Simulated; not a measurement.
# SnLi8O6, a composed functional: a self-consistent calculation at fixed positions

Program: an electronic-structure code (development build), plane waves with its own PAW datasets. The cell is strained, with displaced atoms. It was generated, and needn't be a real material.

## Input

Lengths are in Å, energies in eV and positions fractional. Keys for the starting density, mixing and convergence are left out.

```yaml
crystal:
  lattice:
    - [2.725102, 4.731905, 0.004613]
    - [-2.762283, 4.753371, 0.004593]
    - [0.012413, -3.156808, 5.078944]
  atoms:
    - { symbol: Sn, position: [0.001472, 0.998803, 0.999319] }
    - { symbol: Li, position: [0.442518, 0.137476, 0.337093] }
    - { symbol: Li, position: [0.769065, 0.414178, 0.311691] }
    - { symbol: Li, position: [0.114195, 0.773648, 0.374415] }
    - { symbol: Li, position: [0.598365, 0.906146, 0.682489] }
    - { symbol: Li, position: [0.214244, 0.597145, 0.687256] }
    - { symbol: Li, position: [0.896759, 0.244221, 0.688968] }
    - { symbol: Li, position: [0.330686, 0.285836, 0.941688] }
    - { symbol: Li, position: [0.656116, 0.678081, 0.01091] }
    - { symbol: O, position: [0.375396, 0.836719, 0.299812] }
    - { symbol: O, position: [0.090984, 0.426732, 0.244275] }
    - { symbol: O, position: [0.770584, 0.07618, 0.22181] }
    - { symbol: O, position: [0.601437, 0.215849, 0.704053] }
    - { symbol: O, position: [0.924791, 0.613547, 0.760172] }
    - { symbol: O, position: [0.225888, 0.924065, 0.730856] }
kpoints:
  mp_grid: { grid: [4, 4, 4], shift: [0.0, 0.5, 0.5] }
magnetization:
  spin_polarized: false
scf:
  occupations: { method: fermi_dirac }
  lower_state_search: "off"
hamiltonian:
  pseudopotentials: { kind: paw }
  xc:
    exchange: { pbe: { weight: 1.0, kappa: 1.017, mu: 0.1286 } }
    correlation: lyp
basis:
  ecutwfc: 420
```

## Result

- Free energy: -10942.2648 eV per cell, -729.4843 eV per atom (its zero depends on the PAW datasets)
- Energy extrapolated to zero smearing: -10942.2648 eV per cell
- Valence electrons: 74
- k-points at the start of the run: 32
- Spin: not polarised

Electrons near each atom are the smooth valence density's integral over a sphere (radii in Å: Sn 1.40, Li 1.40, O 0.95). The spheres may overlap, only waves up to 11 Å⁻¹ are summed, and the values aren't ionic charges.

| Atom | Electrons |
|---|---|
| Sn 1 | 12.70 |
| Li 2 | 4.67 |
| Li 3 | 4.14 |
| Li 4 | 4.71 |
| Li 5 | 5.15 |
| Li 6 | 4.62 |
| Li 7 | 4.54 |
| Li 8 | 3.10 |
| Li 9 | 2.89 |
| O 10 | 5.67 |
| O 11 | 5.67 |
| O 12 | 5.75 |
| O 13 | 5.72 |
| O 14 | 5.74 |
| O 15 | 5.73 |

Long-wave Fourier components of the smooth valence density, as the integral over the cell of the density times exp(-iG·r), in electrons:

| h k l | d, Å | Re | Im |
|---|---|---|---|
| 0 0 1 | 5.082 | 6.49 | 1.43 |
| 0 1 0 | 4.550 | 13.7 | 0.03 |
| 1 1 -1 | 4.526 | 8.62 | -0.33 |
| 1 0 0 | 4.522 | 11.2 | -0.86 |
| 0 1 -1 | 4.039 | 8.39 | -0.46 |
| 1 1 0 | 4.030 | 6.91 | 2.05 |
| 1 0 -1 | 4.020 | 11.0 | 1.82 |
| 0 1 1 | 2.978 | 3.94 | -1.10 |
| 1 0 1 | 2.970 | 7.63 | 2.26 |
| 1 1 -2 | 2.968 | 3.89 | 0.80 |
| 1 2 -1 | 2.749 | -2.70 | 3.33 |
| 1 -1 0 | 2.744 | -8.85 | -2.80 |
| 2 1 -1 | 2.730 | -7.72 | 2.23 |
| 0 1 -2 | 2.567 | 7.11 | 2.54 |

This state isn't known to be the ground state.
